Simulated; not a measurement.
# Ta2V4, PBE: a self-consistent calculation at fixed positions

Program: an electronic-structure code (development build), plane waves with its own PAW datasets. The cell is strained, with displaced atoms. It was generated, and needn't be a real material.

## Input

Lengths are in Å, energies in eV and positions fractional. Keys for the starting density, mixing and convergence are left out.

```yaml
crystal:
  lattice:
    - [0.210405, 3.646907, 3.496824]
    - [3.579934, 0.015859, 3.69137]
    - [3.52625, 3.787769, 0.069543]
  atoms:
    - { symbol: Ta, position: [0.018566, 0.987925, 0.986197] }
    - { symbol: Ta, position: [0.217266, 0.243668, 0.271107] }
    - { symbol: V, position: [0.649009, 0.632628, 0.601648] }
    - { symbol: V, position: [0.147906, 0.654046, 0.654498] }
    - { symbol: V, position: [0.61917, 0.601455, 0.158131] }
    - { symbol: V, position: [0.643283, 0.107556, 0.636682] }
kpoints:
  mp_grid: { grid: [5, 4, 5], shift: [0.5, 0.5, 0.0] }
magnetization:
  spin_polarized: false
scf:
  occupations: { method: gaussian, width: 0.0827 }
  lower_state_search: "off"
hamiltonian:
  pseudopotentials: { kind: paw }
  xc: pbe
basis:
  ecutwfc: 420
```

## Result

- Free energy: -31513.6790 eV per cell, -5252.2798 eV per atom (its zero depends on the PAW datasets)
- Energy extrapolated to zero smearing: -31513.6682 eV per cell
- Valence electrons: 78
- k-points at the start of the run: 50
- Spin: not polarised

Electrons near each atom are the smooth valence density's integral over a sphere (radii in Å: Ta 1.40, V 1.40). The spheres may overlap, only waves up to 11 Å⁻¹ are summed, and the values aren't ionic charges.

| Atom | Electrons |
|---|---|
| Ta 1 | 11.20 |
| Ta 2 | 11.22 |
| V 3 | 12.68 |
| V 4 | 12.85 |
| V 5 | 12.62 |
| V 6 | 12.62 |

Long-wave Fourier components of the smooth valence density, as its integral over the cell times exp(-iG·r), in electrons:

| h k l | d, Å | Re | Im |
|---|---|---|---|
| 1 1 1 | 4.238 | -9.50 | -0.18 |
| 0 1 0 | 4.208 | -3.55 | 7.39 |
| 0 0 1 | 4.112 | -7.29 | 5.55 |
| 1 0 0 | 3.906 | -3.07 | 5.14 |
| 1 0 1 | 3.705 | 2.96 | -1.34 |
| 1 1 0 | 3.550 | 3.20 | -2.40 |
| 0 1 1 | 3.438 | -2.28 | 2.56 |
| 0 1 -1 | 2.612 | 11.3 | -4.52 |
| 1 1 2 | 2.580 | 9.06 | -4.27 |
| 1 2 1 | 2.570 | 8.80 | -1.87 |
| 2 1 1 | 2.517 | 11.5 | 5.79 |
| 1 -1 0 | 2.464 | 9.89 | -0.32 |
| 1 0 -1 | 2.380 | 8.89 | -3.62 |
| 1 0 2 | 2.245 | 13.6 | 13.7 |

This state isn't known to be the ground state.
